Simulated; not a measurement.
# Pr2CeGa3, r2SCAN +U: a self-consistent calculation at fixed positions

Program: an electronic-structure code (development build), plane waves with its own PAW datasets. The cell is a known structure type with other elements put in, at an estimated volume. It was generated, and needn't be a real material.

## Input

Lengths are in Å, energies in eV and positions fractional. Keys for the starting density, mixing and convergence are left out.

```yaml
crystal:
  lattice:
    - [5.887892, 0.0, 0.0]
    - [-2.943946, 5.099068, 0.0]
    - [0.0, 0.0, 4.64114]
  atoms:
    - { symbol: Pr, position: [0.3333, 0.6667, 0.0] }
    - { symbol: Pr, position: [0.6666, 0.3333, 0.0] }
    - { symbol: Ce, position: [0.0, 0.0, 0.0] }
    - { symbol: Ga, position: [0.5, 0.0, 0.5] }
    - { symbol: Ga, position: [0.5, 0.5, 0.5] }
    - { symbol: Ga, position: [0.0, 0.5, 0.5] }
kpoints:
  mp_grid: { grid: [4, 4, 4], shift: [0.0, 0.0, 0.0] }
magnetization:
  spin_polarized: false
scf:
  occupations: { method: fermi_dirac }
hamiltonian:
  pseudopotentials: { kind: paw }
  xc: r2scan
  hubbard:
    projectors: all-electron-ortho-atomic
    sites: [{ species: Ga, l: d, u_eff: 6.55 }]
basis:
  ecutwfc: 500
```

## Result

- Free energy: -31856.7390 eV per cell, -5309.4565 eV per atom (its zero depends on the PAW datasets)
- Energy extrapolated to zero smearing: -31856.4712 eV per cell
- Valence electrons: 77
- k-points at the start of the run: 21
- Spin: not polarised

Electrons near each atom are the smooth valence density's integral over a sphere (radii in Å: Pr 1.40, Ce 1.40, Ga 1.40). The spheres may overlap, only waves up to 11 Å⁻¹ are summed, and the values aren't ionic charges.

| Atom | Electrons |
|---|---|
| Pr 1 | 10.67 |
| Pr 2 | 10.67 |
| Ce 3 | 9.34 |
| Ga 4 | 12.12 |
| Ga 5 | 12.12 |
| Ga 6 | 12.12 |

Eigenvalues of the Hubbard occupation matrices (for one spin):

- Ga 4 3d: 1.00 1.00 1.00 1.00 1.00
- Ga 5 3d: 1.00 1.00 1.00 1.00 1.00
- Ga 6 3d: 1.00 1.00 1.00 1.00 1.00

Long-wave Fourier components of the smooth valence density, as its integral over the cell times exp(-iG·r), in electrons:

| h k l | d, Å | Re | Im |
|---|---|---|---|
| 0 1 0 | 5.099 | -12.5 | 0.00 |
| 1 0 0 | 5.099 | -12.5 | 0.00 |
| 1 -1 0 | 5.099 | -12.5 | 0.00 |
| 0 0 1 | 4.641 | -7.42 | 0.00 |
| 0 1 1 | 3.432 | 8.71 | 0.00 |
| 0 1 -1 | 3.432 | 8.71 | 0.00 |
| 1 0 1 | 3.432 | 8.71 | 0.00 |
| 1 0 -1 | 3.432 | 8.71 | 0.00 |
| 1 -1 1 | 3.432 | 8.71 | 0.00 |
| 1 -1 -1 | 3.432 | 8.71 | 0.00 |
| 1 1 0 | 2.944 | 5.91 | 0.00 |
| 1 -2 0 | 2.944 | 5.91 | 0.00 |
| 2 -1 0 | 2.944 | 5.91 | 0.01 |
| 0 2 0 | 2.550 | 23.8 | 0.00 |

This state isn't known to be the ground state.
